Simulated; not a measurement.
# Zn2AgAu, r2SCAN: a self-consistent calculation at fixed positions

Program: an electronic-structure code (development build), plane waves with its own PAW datasets. The cell is strained, with displaced atoms. It was generated, and needn't be a real material.

## Input

Lengths are in Å, energies in eV and positions fractional. Keys for the starting density, mixing and convergence are left out.

```yaml
crystal:
  lattice:
    - [-0.076324, 3.176877, 3.152756]
    - [3.091741, -0.00443, 3.080862]
    - [3.157444, 3.170687, -0.070133]
  atoms:
    - { symbol: Zn, position: [0.207453, 0.256677, 0.202818] }
    - { symbol: Zn, position: [0.784429, 0.717478, 0.702338] }
    - { symbol: Ag, position: [0.022214, 0.03203, 0.007519] }
    - { symbol: Au, position: [0.436964, 0.52347, 0.509839] }
kpoints:
  mp_grid: { grid: [5, 5, 5], shift: [0.5, 0.0, 0.0] }
magnetization:
  spin_polarized: false
scf:
  occupations: { method: fermi_dirac, width: 0.0105 }
  lower_state_search: "off"
hamiltonian:
  pseudopotentials: { kind: paw }
  xc: r2scan
basis:
  ecutwfc: 500
```

## Result

- Free energy: -27418.2736 eV per cell, -6854.5684 eV per atom (its zero depends on the PAW datasets)
- Energy extrapolated to zero smearing: -27418.2732 eV per cell
- Valence electrons: 62
- k-points at the start of the run: 63
- Spin: not polarised

Electrons near each atom are the smooth valence density's integral over a sphere (radii in Å: Zn 1.40, Ag 1.40, Au 1.40). The spheres may overlap, only waves up to 11 Å⁻¹ are summed, and the values aren't ionic charges.

| Atom | Electrons |
|---|---|
| Zn 1 | 11.58 |
| Zn 2 | 11.42 |
| Ag 3 | 18.36 |
| Au 4 | 18.00 |

Long-wave Fourier components of the smooth valence density, as the integral over the cell of the density times exp(-iG·r), in electrons:

| h k l | d, Å | Re | Im |
|---|---|---|---|
| 1 0 0 | 3.712 | 6.05 | -7.21 |
| 0 0 1 | 3.703 | 0.64 | 0.16 |
| 0 1 0 | 3.601 | -1.72 | -1.05 |
| 1 1 1 | 3.594 | -2.13 | -8.74 |
| 1 0 1 | 3.176 | 8.54 | -3.80 |
| 0 1 1 | 3.160 | 8.69 | -12.2 |
| 1 1 0 | 3.150 | 7.07 | -3.22 |
| 1 0 -1 | 2.283 | 30.7 | -0.79 |
| 1 -1 0 | 2.244 | 29.8 | 4.22 |
| 2 1 1 | 2.237 | 27.1 | 5.20 |
| 1 1 2 | 2.236 | 27.5 | 5.92 |
| 0 1 -1 | 2.236 | 31.3 | -5.16 |
| 1 2 1 | 2.182 | 27.9 | 1.52 |
| 1 -1 -1 | 1.932 | -1.70 | -1.31 |

This state isn't known to be the ground state.
